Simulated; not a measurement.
# V2F6, a composed functional +U: a self-consistent calculation at fixed positions

Program: an electronic-structure code (development build), plane waves with its own PAW datasets. The cell is a slab in vacuum. It was generated, and needn't be a real material.

## Input

Lengths are in Å, energies in eV and positions fractional. Keys for the starting density, mixing and convergence are left out.

```yaml
crystal:
  lattice:
    - [5.085139, 0.0, 0.0]
    - [2.486573, -4.345494, 0.0]
    - [0.0, 0.0, 14.510585]
  atoms:
    - { symbol: V, position: [0.966966, 0.951831, 0.042664], spin: 2.0 }
    - { symbol: V, position: [0.31068, 0.292668, 0.191251], spin: -2.0 }
    - { symbol: F, position: [0.396796, 0.953724, 0.26225], spin: 0.0 }
    - { symbol: F, position: [0.985392, 0.575155, 0.258007], spin: 0.0 }
    - { symbol: F, position: [0.59106, 0.353865, 0.25311], spin: 0.0 }
    - { symbol: F, position: [0.25366, 0.617201, 0.107998], spin: 0.0 }
    - { symbol: F, position: [0.641418, 0.009122, 0.111667], spin: 0.0 }
    - { symbol: F, position: [0.03134, 0.228886, 0.111024], spin: 0.0 }
kpoints:
  mp_grid: { grid: [4, 4, 1], shift: [0.5, 0.0, 0.0] }
magnetization:
  spin_polarized: true
scf:
  occupations: { method: gaussian, width: 0.0556 }
hamiltonian:
  pseudopotentials: { kind: paw }
  xc: { exchange: { rpw86: 0.24, rpbe: 0.76 }, correlation: vwn5 }
  hubbard:
    projectors: all-electron-ortho-atomic
    sites: [{ species: V, l: d, u_eff: 6.83 }]
basis:
  ecutwfc: 420
```

## Result

- Free energy: -10812.7319 eV per cell, -1351.5915 eV per atom (its zero depends on the PAW datasets)
- Energy extrapolated to zero smearing: -10812.7319 eV per cell
- Valence electrons: 68
- k-points at the start of the run: 8
- Spin: collinear
- Total spin moment of the cell: about 2.0 μB

Electrons near each atom are the smooth valence density's integral over a sphere (radii in Å: V 1.40, F 0.96). The spheres may overlap, only waves up to 11 Å⁻¹ are summed, and the values aren't ionic charges. The spin moments are the program's own, from other spheres that don't overlap.

| Atom | Electrons | Spin moment, μB |
|---|---|---|
| V 1 | 12.71 | 2.00 |
| V 2 | 13.18 | -0.84 |
| F 3 | 6.68 | 0.03 |
| F 4 | 6.68 | 0.04 |
| F 5 | 6.69 | 0.02 |
| F 6 | 6.84 | 0.01 |
| F 7 | 6.84 | 0.01 |
| F 8 | 6.82 | 0.01 |

Long-wave Fourier components of the smooth valence density, as its integral over the cell times exp(-iG·r), in electrons:

| h k l | d, Å | Re | Im |
|---|---|---|---|
| 0 0 1 | 14.511 | 31.4 | -49.5 |
| 0 0 2 | 7.255 | -15.2 | -31.7 |
| 0 0 3 | 4.837 | -8.45 | -0.98 |
| 1 0 0 | 4.414 | 4.21 | -9.52 |
| 1 1 0 | 4.364 | -2.40 | 13.6 |
| 0 1 0 | 4.346 | 6.05 | -9.17 |
| 1 0 1 | 4.223 | 0.64 | 0.30 |
| 1 0 -1 | 4.223 | 19.0 | -6.68 |
| 1 1 1 | 4.179 | 14.4 | 17.9 |
| 1 1 -1 | 4.179 | -1.95 | 1.28 |
| 0 1 1 | 4.163 | 0.09 | -0.87 |
| 0 1 -1 | 4.163 | 19.6 | -4.06 |
| 1 0 2 | 3.771 | 7.93 | 2.28 |
| 1 0 -2 | 3.771 | 21.5 | 11.7 |

This state isn't known to be the ground state.
